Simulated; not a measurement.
# Rb2O8V2Ca2, r2SCAN: a self-consistent calculation at fixed positions

Program: an electronic-structure code (development build), plane waves with its own PAW datasets. The cell is a known structure type with other elements put in, then strained and with its atoms displaced. It was generated, and needn't be a real material.

## Input

Lengths are in Å, energies in eV and positions fractional. Keys for the starting density, mixing and convergence are left out.

```yaml
crystal:
  lattice:
    - [3.245669, 4.961912, 0.032059]
    - [3.290114, -4.990054, -0.034903]
    - [0.003457, -0.051544, -7.869861]
  atoms:
    - { symbol: Rb, position: [0.51065, 0.515224, 0.992596] }
    - { symbol: Rb, position: [0.494383, 0.511854, 0.501701] }
    - { symbol: O, position: [0.246566, 0.752285, 0.44047] }
    - { symbol: O, position: [0.747457, 0.246628, 0.933721] }
    - { symbol: O, position: [0.739046, 0.249259, 0.566367] }
    - { symbol: O, position: [0.245676, 0.740399, 0.055753] }
    - { symbol: O, position: [0.719409, 0.833704, 0.746388] }
    - { symbol: O, position: [0.288044, 0.177573, 0.246041] }
    - { symbol: O, position: [0.820698, 0.704836, 0.256051] }
    - { symbol: O, position: [0.177325, 0.294461, 0.742602] }
    - { symbol: V, position: [0.847374, 0.148, 0.74822] }
    - { symbol: V, position: [0.137118, 0.836399, 0.253081] }
    - { symbol: Ca, position: [0.166208, 0.822746, 0.744632] }
    - { symbol: Ca, position: [0.83503, 0.16376, 0.250983] }
kpoints:
  mp_grid: { grid: [4, 4, 3], shift: [0.0, 0.5, 0.0] }
magnetization:
  spin_polarized: false
scf:
  occupations: { method: cold, width: 0.1492 }
  lower_state_search: "off"
hamiltonian:
  pseudopotentials: { kind: paw }
  xc: r2scan
basis:
  ecutwfc: 500
```

## Result

- Free energy: -20595.6596 eV per cell, -1471.1185 eV per atom (its zero depends on the PAW datasets)
- Energy extrapolated to zero smearing: -20595.6596 eV per cell
- Valence electrons: 112
- k-points at the start of the run: 24
- Spin: not polarised

Electrons near each atom are the smooth valence density's integral over a sphere (radii in Å: Rb 1.40, O 0.95, V 1.40, Ca 1.40). The spheres may overlap, only waves up to 11 Å⁻¹ are summed, and the values aren't ionic charges.

| Atom | Electrons |
|---|---|
| Rb 1 | 7.57 |
| Rb 2 | 7.58 |
| O 3 | 5.68 |
| O 4 | 5.65 |
| O 5 | 5.66 |
| O 6 | 5.60 |
| O 7 | 5.71 |
| O 8 | 5.59 |
| O 9 | 5.69 |
| O 10 | 5.65 |
| V 11 | 14.19 |
| V 12 | 13.80 |
| Ca 13 | 8.19 |
| Ca 14 | 8.18 |

Long-wave Fourier components of the smooth valence density, as its integral over the cell times exp(-iG·r), in electrons:

| h k l | d, Å | Re | Im |
|---|---|---|---|
| 0 0 1 | 7.869 | -1.11 | 1.07 |
| 0 1 0 | 5.485 | 7.85 | 1.78 |
| 1 0 0 | 5.441 | 9.66 | 0.84 |
| 1 -1 0 | 4.976 | -6.67 | 1.04 |
| 0 1 1 | 4.517 | 12.9 | 0.17 |
| 1 0 -1 | 4.489 | 12.6 | 1.70 |
| 0 1 -1 | 4.483 | -13.8 | -0.68 |
| 1 0 1 | 4.462 | -13.0 | -0.54 |
| 1 -1 -1 | 4.231 | 20.7 | 1.12 |
| 1 -1 1 | 4.181 | -20.9 | -0.61 |
| 0 0 2 | 3.935 | -26.9 | -0.23 |
| 1 1 0 | 3.268 | 38.6 | 2.62 |
| 0 1 2 | 3.209 | -27.2 | 0.67 |
| 1 0 -2 | 3.198 | -27.0 | -0.98 |

This state isn't known to be the ground state.
